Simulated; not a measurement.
# F6MgPd, a composed functional: a self-consistent calculation at fixed positions

Program: an electronic-structure code (development build), plane waves with its own PAW datasets. The cell is strained, with displaced atoms. It was generated, and needn't be a real material.

## Input

Lengths are in Å, energies in eV and positions fractional. Keys for the starting density, mixing and convergence are left out.

```yaml
crystal:
  lattice:
    - [2.518191, 4.362268, 0.007231]
    - [-2.512172, 4.358793, 8.1e-05]
    - [0.004444, -2.903211, 4.544716]
  atoms:
    - { symbol: F, position: [0.232251, 0.640597, 0.780491] }
    - { symbol: F, position: [0.909737, 0.244319, 0.769519] }
    - { symbol: F, position: [0.613053, 0.918245, 0.775207] }
    - { symbol: F, position: [0.730271, 0.365466, 0.209905] }
    - { symbol: F, position: [0.08438, 0.757529, 0.213628] }
    - { symbol: F, position: [0.374897, 0.083653, 0.21342] }
    - { symbol: Mg, position: [0.493271, 0.509955, 0.496324] }
    - { symbol: Pd, position: [0.989569, 0.006753, 0.999784] }
kpoints:
  mp_grid: { grid: [4, 4, 4], shift: [0.5, 0.5, 0.5] }
magnetization:
  spin_polarized: false
scf:
  occupations: { method: fermi_dirac }
  lower_state_search: "off"
hamiltonian:
  pseudopotentials: { kind: paw }
  xc: { exchange: { rpbe: 0.84, b88: 0.16 }, correlation: pbe }
total_charge: 1
basis:
  ecutwfc: 420
```

## Result

- Free energy: -13773.3707 eV per cell, -1721.6713 eV per atom (its zero depends on the PAW datasets)
- Energy extrapolated to zero smearing: -13773.2649 eV per cell
- Valence electrons: 69
- k-points at the start of the run: 32
- Spin: not polarised

Electrons near each atom are the smooth valence density's integral over a sphere (radii in Å: F 0.96, Mg 1.40, Pd 1.40). The spheres may overlap, only waves up to 11 Å⁻¹ are summed, and the values aren't ionic charges.

| Atom | Electrons |
|---|---|
| F 1 | 6.70 |
| F 2 | 6.66 |
| F 3 | 6.68 |
| F 4 | 6.71 |
| F 5 | 6.70 |
| F 6 | 6.66 |
| Mg 7 | 9.05 |
| Pd 8 | 18.58 |

Long-wave Fourier components of the smooth valence density, as its integral over the cell times exp(-iG·r), in electrons:

| h k l | d, Å | Re | Im |
|---|---|---|---|
| 0 0 1 | 4.547 | 13.5 | 0.13 |
| 1 0 0 | 4.157 | 7.13 | 0.42 |
| 1 1 -1 | 4.152 | 7.08 | 1.67 |
| 0 1 0 | 4.147 | 8.95 | 0.00 |
| 1 1 0 | 3.677 | 24.3 | 0.73 |
| 0 1 -1 | 3.673 | 23.5 | -1.20 |
| 1 0 -1 | 3.668 | 22.7 | -0.33 |
| 1 0 1 | 2.691 | 14.8 | 1.70 |
| 1 1 -2 | 2.684 | 14.5 | -0.03 |
| 0 1 1 | 2.683 | 14.7 | -0.40 |
| 2 1 -1 | 2.518 | 1.08 | -0.45 |
| 1 2 -1 | 2.515 | 4.09 | -0.56 |
| 1 -1 0 | 2.515 | 1.25 | 0.47 |
| 1 1 1 | 2.315 | 2.93 | -0.07 |

This state isn't known to be the ground state.
